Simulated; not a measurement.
# Ce2O6B2, PBE: a self-consistent calculation at fixed positions

Program: an electronic-structure code (development build), plane waves with its own PAW datasets. The cell is strained, with displaced atoms. It was generated, and needn't be a real material.

## Input

Lengths are in Å, energies in eV and positions fractional. Keys for the starting density, mixing and convergence are left out.

```yaml
crystal:
  lattice:
    - [6.22726, 0.030673, -0.110781]
    - [0.024623, 4.961646, -0.000316]
    - [-1.298621, -0.006301, 3.859491]
  atoms:
    - { symbol: Ce, position: [0.767964, 0.255702, 0.615781] }
    - { symbol: Ce, position: [0.228653, 0.753566, 0.390563] }
    - { symbol: O, position: [0.3896, 0.243115, 0.308861] }
    - { symbol: O, position: [0.637707, 0.739977, 0.693824] }
    - { symbol: B, position: [0.223628, 0.250162, 0.002147] }
    - { symbol: B, position: [0.811497, 0.745346, 0.010722] }
    - { symbol: O, position: [0.19024, 0.025078, 0.850982] }
    - { symbol: O, position: [0.816323, 0.514683, 0.15462] }
    - { symbol: O, position: [0.812547, 0.990135, 0.15861] }
    - { symbol: O, position: [0.187921, 0.489409, 0.856967] }
kpoints:
  mp_grid: { grid: [3, 4, 5], shift: [0.5, 0.5, 0.5] }
magnetization:
  spin_polarized: false
scf:
  occupations: { method: fermi_dirac }
  lower_state_search: "off"
hamiltonian:
  pseudopotentials: { kind: paw }
  xc: pbe
basis:
  ecutwfc: 420
```

## Result

- Free energy: -16879.0481 eV per cell, -1687.9048 eV per atom (its zero depends on the PAW datasets)
- Energy extrapolated to zero smearing: -16878.8187 eV per cell
- Valence electrons: 66
- k-points at the start of the run: 30
- Spin: not polarised

Electrons near each atom are the smooth valence density's integral over a sphere (radii in Å: Ce 1.40, O 0.95, B 1.15). The spheres may overlap, only waves up to 11 Å⁻¹ are summed, and the values aren't ionic charges.

| Atom | Electrons |
|---|---|
| Ce 1 | 9.34 |
| Ce 2 | 9.32 |
| O 3 | 5.94 |
| O 4 | 5.87 |
| B 5 | 6.54 |
| B 6 | 6.04 |
| O 7 | 6.01 |
| O 8 | 5.98 |
| O 9 | 5.90 |
| O 10 | 5.95 |

Long-wave Fourier components of the smooth valence density, as its integral over the cell times exp(-iG·r), in electrons:

| h k l | d, Å | Re | Im |
|---|---|---|---|
| 1 0 0 | 5.867 | 4.10 | 0.52 |
| 0 1 0 | 4.962 | -0.32 | -0.34 |
| 1 0 -1 | 3.858 | 6.42 | -0.81 |
| 0 0 1 | 3.836 | 1.77 | -0.32 |
| 1 1 0 | 3.806 | 0.35 | 0.28 |
| 1 -1 0 | 3.771 | -0.65 | -1.71 |
| 1 1 -1 | 3.054 | -16.2 | 0.42 |
| 1 -1 -1 | 3.037 | 15.0 | -0.36 |
| 0 1 1 | 3.035 | -1.15 | -0.90 |
| 0 1 -1 | 3.034 | 0.71 | 0.38 |
| 2 0 0 | 2.933 | -23.1 | 0.50 |
| 2 0 -1 | 2.834 | -19.8 | 1.83 |
| 1 0 1 | 2.808 | 8.05 | -0.49 |
| 2 1 0 | 2.535 | 7.61 | -0.57 |

This state isn't known to be the ground state.
